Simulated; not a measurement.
# VF3Ca, r2SCANh: a self-consistent calculation at fixed positions

Program: an electronic-structure code (development build), plane waves with its own PAW datasets. The cell is a known structure type with other elements put in, at an estimated volume. It was generated, and needn't be a real material.

## Input

Lengths are in Å, energies in eV and positions fractional. Keys for the starting density, mixing and convergence are left out.

```yaml
crystal:
  lattice:
    - [3.909383, 0.0, 0.0]
    - [0.0, 3.909383, 0.0]
    - [0.0, 0.0, 3.909383]
  atoms:
    - { symbol: V, position: [0.5, 0.5, 0.5], spin: 2.0 }
    - { symbol: F, position: [0.5, 0.5, 0.0] }
    - { symbol: F, position: [0.0, 0.5, 0.5] }
    - { symbol: F, position: [0.5, 0.0, 0.5] }
    - { symbol: Ca, position: [0.0, 0.0, 0.0] }
kpoints:
  mp_grid: { grid: [3, 3, 3], shift: [0, 0, 0] }
magnetization:
  spin_polarized: true
scf:
  occupations: { method: gaussian, width: 0.1635 }
hamiltonian:
  pseudopotentials: { kind: paw }
  xc: r2scanh
basis:
  ecutwfc: 500
```

## Result

The hybrid ran on the mesh above. Its free energy and density were then corrected to a 5×5×5 mesh, by adding the change that an r2SCAN run showed between the two meshes.

- Free energy: -7170.7803 eV per cell, -1434.1561 eV per atom (its zero depends on the PAW datasets)
- Valence electrons: 44
- k-points at the start of the run: 4
- Spin: collinear
- Total spin moment of the cell: about 3.6 μB

Electrons near each atom are the smooth valence density's integral over a sphere (radii in Å: V 1.40, F 0.96, Ca 1.40). The spheres may overlap, only waves up to 11 Å⁻¹ are summed, and the values aren't ionic charges. The spin moments are the program's own, from other spheres that don't overlap.

| Atom | Electrons | Spin moment, μB |
|---|---|---|
| V 1 | 13.15 | 2.09 |
| F 2 | 6.83 | 0.05 |
| F 3 | 6.83 | 0.05 |
| F 4 | 6.83 | 0.05 |
| Ca 5 | 8.48 | 0.10 |

Long-wave Fourier components of the smooth valence density, as its integral over the cell times exp(-iG·r), in electrons:

| h k l | d, Å | Re | Im |
|---|---|---|---|
| 0 0 1 | 3.909 | -9.06 | 0.00 |
| 0 1 0 | 3.909 | -9.06 | 0.00 |
| 1 0 0 | 3.909 | -9.06 | 0.00 |
| 0 1 1 | 2.764 | 7.95 | 0.00 |
| 0 1 -1 | 2.764 | 7.95 | 0.00 |
| 1 0 1 | 2.764 | 7.95 | 0.00 |
| 1 0 -1 | 2.764 | 7.95 | 0.00 |
| 1 1 0 | 2.764 | 7.95 | 0.00 |
| 1 -1 0 | 2.764 | 7.95 | 0.00 |
| 1 1 1 | 2.257 | 11.1 | 0.00 |
| 1 1 -1 | 2.257 | 11.1 | 0.00 |
| 1 -1 1 | 2.257 | 11.1 | 0.00 |
| 1 -1 -1 | 2.257 | 11.1 | 0.00 |
| 0 0 2 | 1.955 | 21.0 | 0.00 |

This state isn't known to be the ground state. A hybrid can settle in a wrong state on a partly filled d or f shell, so these values are doubtful.
